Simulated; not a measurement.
# F4Os, a composed functional: a self-consistent calculation at fixed positions

Program: an electronic-structure code (development build), plane waves with its own PAW datasets. The cell is a known structure type with other elements put in, at an estimated volume. It was generated, and needn't be a real material.

## Input

Lengths are in Å, energies in eV and positions fractional. Keys for the starting density, mixing and convergence are left out.

```yaml
crystal:
  lattice:
    - [3.042719, 3.195066, 0.0]
    - [3.042719, -3.195066, 0.0]
    - [0.0, 0.0, -2.732269]
  atoms:
    - { symbol: F, position: [0.1894, 0.8106, 0.5] }
    - { symbol: F, position: [0.8106, 0.1894, 0.5] }
    - { symbol: Os, position: [0.0, 0.0, 0.0] }
    - { symbol: F, position: [0.2852, 0.2852, 0.0] }
    - { symbol: F, position: [0.7148, 0.7148, 0.0] }
kpoints:
  mp_grid: { grid: [4, 4, 7], shift: [0.0, 0.0, 0.5] }
magnetization:
  spin_polarized: false
scf:
  occupations: { method: fermi_dirac }
  lower_state_search: "off"
hamiltonian:
  pseudopotentials: { kind: paw }
  xc: { exchange: slater, correlation: pbe }
basis:
  ecutwfc: 420
```

## Result

- Free energy: -14161.9832 eV per cell, -2832.3966 eV per atom (its zero depends on the PAW datasets)
- Energy extrapolated to zero smearing: -14161.9007 eV per cell
- Valence electrons: 44
- k-points at the start of the run: 28
- Spin: not polarised

Electrons near each atom are the smooth valence density's integral over a sphere (radii in Å: F 0.96, Os 1.40). The spheres may overlap, only waves up to 11 Å⁻¹ are summed, and the values aren't ionic charges.

| Atom | Electrons |
|---|---|
| F 1 | 6.92 |
| F 2 | 6.92 |
| Os 3 | 17.57 |
| F 4 | 6.81 |
| F 5 | 6.81 |

Long-wave Fourier components of the smooth valence density, as its integral over the cell times exp(-iG·r), in electrons:

| h k l | d, Å | Re | Im |
|---|---|---|---|
| 0 1 0 | 4.407 | 13.6 | 0.00 |
| 1 0 0 | 4.407 | 13.6 | 0.00 |
| 1 -1 0 | 3.195 | 12.7 | 0.00 |
| 1 1 0 | 3.043 | 10.1 | 0.00 |
| 0 0 1 | 2.732 | 8.13 | 0.00 |
| 0 1 1 | 2.322 | 1.28 | 0.00 |
| 0 1 -1 | 2.322 | 1.28 | 0.00 |
| 1 0 1 | 2.322 | 1.28 | 0.00 |
| 1 0 -1 | 2.322 | 1.28 | 0.00 |
| 0 2 0 | 2.203 | -7.92 | 0.00 |
| 2 0 0 | 2.203 | -7.92 | 0.00 |
| 1 -1 1 | 2.076 | 19.6 | 0.00 |
| 1 -1 -1 | 2.076 | 19.6 | 0.00 |
| 1 1 1 | 2.033 | -9.89 | 0.00 |

This state isn't known to be the ground state.
